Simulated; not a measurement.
# KI, BLYP: a self-consistent calculation at fixed positions

Program: an electronic-structure code (development build), plane waves with its own PAW datasets. The cell is a known structure type with other elements put in, at an estimated volume. It was generated, and needn't be a real material.

## Input

Lengths are in Å, energies in eV and positions fractional. Keys for the starting density, mixing and convergence are left out.

```yaml
crystal:
  lattice:
    - [0.0, 3.463772, 3.463772]
    - [3.463772, 0.0, 3.463772]
    - [3.463772, 3.463772, 0.0]
  atoms:
    - { symbol: K, position: [0.0, 0.0, 0.0] }
    - { symbol: I, position: [0.5, 0.5, 0.5] }
kpoints:
  mp_grid: { grid: [5, 5, 5], shift: [0.0, 0.0, 0.0] }
magnetization:
  spin_polarized: false
scf:
  occupations: { method: fermi_dirac }
  lower_state_search: "off"
hamiltonian:
  pseudopotentials: { kind: paw }
  xc: blyp
basis:
  ecutwfc: 420
```

## Result

- Free energy: -9077.3156 eV per cell, -4538.6578 eV per atom (its zero depends on the PAW datasets)
- Energy extrapolated to zero smearing: -9077.3156 eV per cell
- Valence electrons: 26
- k-points at the start of the run: 10
- Spin: not polarised

Electrons near each atom are the smooth valence density's integral over a sphere (radii in Å: K 1.40, I 1.40). The spheres may overlap, only waves up to 11 Å⁻¹ are summed, and the values aren't ionic charges.

| Atom | Electrons |
|---|---|
| K 1 | 7.84 |
| I 2 | 15.17 |

Long-wave Fourier components of the smooth valence density, as its integral over the cell times exp(-iG·r), in electrons:

| h k l | d, Å | Re | Im |
|---|---|---|---|
| 0 0 1 | 4.000 | -6.31 | 0.00 |
| 0 1 0 | 4.000 | -6.31 | 0.00 |
| 1 0 0 | 4.000 | -6.31 | 0.00 |
| 1 1 1 | 4.000 | -6.31 | 0.00 |
| 0 1 1 | 3.464 | 17.1 | 0.00 |
| 1 0 1 | 3.464 | 17.1 | 0.00 |
| 1 1 0 | 3.464 | 17.1 | 0.00 |
| 0 1 -1 | 2.449 | 12.3 | 0.00 |
| 1 0 -1 | 2.449 | 12.3 | 0.00 |
| 1 1 2 | 2.449 | 12.3 | 0.00 |
| 1 -1 0 | 2.449 | 12.3 | 0.00 |
| 1 2 1 | 2.449 | 12.3 | 0.00 |
| 2 1 1 | 2.449 | 12.3 | 0.00 |
| 0 1 2 | 2.089 | -3.61 | 0.00 |

This state isn't known to be the ground state.
